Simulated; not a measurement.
# Pb2CoTeO6, PBE: a self-consistent calculation at fixed positions

Program: an electronic-structure code (development build), plane waves with its own PAW datasets. The cell is a slab in vacuum. It was generated, and needn't be a real material.

## Input

Lengths are in Å, energies in eV and positions fractional. Keys for the starting density, mixing and convergence are left out.

```yaml
crystal:
  lattice:
    - [7.912223, 0.0, 0.0]
    - [0.043119, -5.583092, 0.0]
    - [0.0, 0.0, 18.57167275]
  atoms:
    - { symbol: Pb, position: [0.868469, 0.120381, 0.54208504] }
    - { symbol: Pb, position: [0.366904, 0.106338, 0.54231371] }
    - { symbol: Co, position: [0.62497, 0.624593, 0.53690193] }
    - { symbol: Te, position: [0.116336, 0.605715, 0.53966918] }
    - { symbol: O, position: [0.119261, 0.358575, 0.46197218] }
    - { symbol: O, position: [0.87773, 0.608977, 0.53867506] }
    - { symbol: O, position: [0.624417, 0.354766, 0.45768629] }
    - { symbol: O, position: [0.359675, 0.602643, 0.53671719] }
    - { symbol: O, position: [0.121475, 0.869623, 0.46331511] }
    - { symbol: O, position: [0.614365, 0.877193, 0.45990643] }
kpoints:
  mp_grid: { grid: [3, 3, 1], shift: [0.0, 0.5, 0.0] }
magnetization:
  spin_polarized: false
scf:
  occupations: { method: cold, width: 0.2453 }
  lower_state_search: "off"
hamiltonian:
  pseudopotentials: { kind: paw }
  xc: pbe
efield:
  axis: 3
  dipole_correction: true
  amplitude: -0.098
basis:
  ecutwfc: 420
```

## Result

- Free energy: -39309.0192 eV per cell, -3930.9019 eV per atom (its zero depends on the PAW datasets)
- Energy extrapolated to zero smearing: -39309.0332 eV per cell
- Valence electrons: 97
- k-points at the start of the run: 5
- Spin: not polarised

Electrons near each atom are the smooth valence density's integral over a sphere (radii in Å: Pb 1.40, Co 1.39, Te 1.40, O 0.95). The spheres may overlap, only waves up to 11 Å⁻¹ are summed, and the values aren't ionic charges.

| Atom | Electrons |
|---|---|
| Pb 1 | 11.71 |
| Pb 2 | 11.71 |
| Co 3 | 16.37 |
| Te 4 | 14.72 |
| O 5 | 5.47 |
| O 6 | 5.69 |
| O 7 | 5.26 |
| O 8 | 5.64 |
| O 9 | 5.44 |
| O 10 | 5.28 |

Long-wave Fourier components of the smooth valence density, as its integral over the cell times exp(-iG·r), in electrons:

| h k l | d, Å | Re | Im |
|---|---|---|---|
| 0 0 1 | 18.572 | -92.7 | 11.6 |
| 0 0 2 | 9.286 | 80.7 | -21.3 |
| 1 0 0 | 7.912 | -0.03 | 1.05 |
| 1 0 1 | 7.279 | 0.15 | -0.67 |
| 1 0 -1 | 7.279 | 0.09 | -1.48 |
| 0 0 3 | 6.191 | -63.2 | 27.9 |
| 1 0 2 | 6.022 | -0.25 | 0.51 |
| 1 0 -2 | 6.022 | -0.42 | 1.71 |
| 0 1 0 | 5.583 | -12.3 | 10.5 |
| 0 1 1 | 5.347 | 9.42 | -13.1 |
| 0 1 -1 | 5.347 | 14.6 | -7.43 |
| 1 0 3 | 4.875 | 0.13 | -0.62 |
| 1 0 -3 | 4.875 | 1.00 | -1.56 |
| 0 1 2 | 4.785 | -6.05 | 15.1 |

This state isn't known to be the ground state.
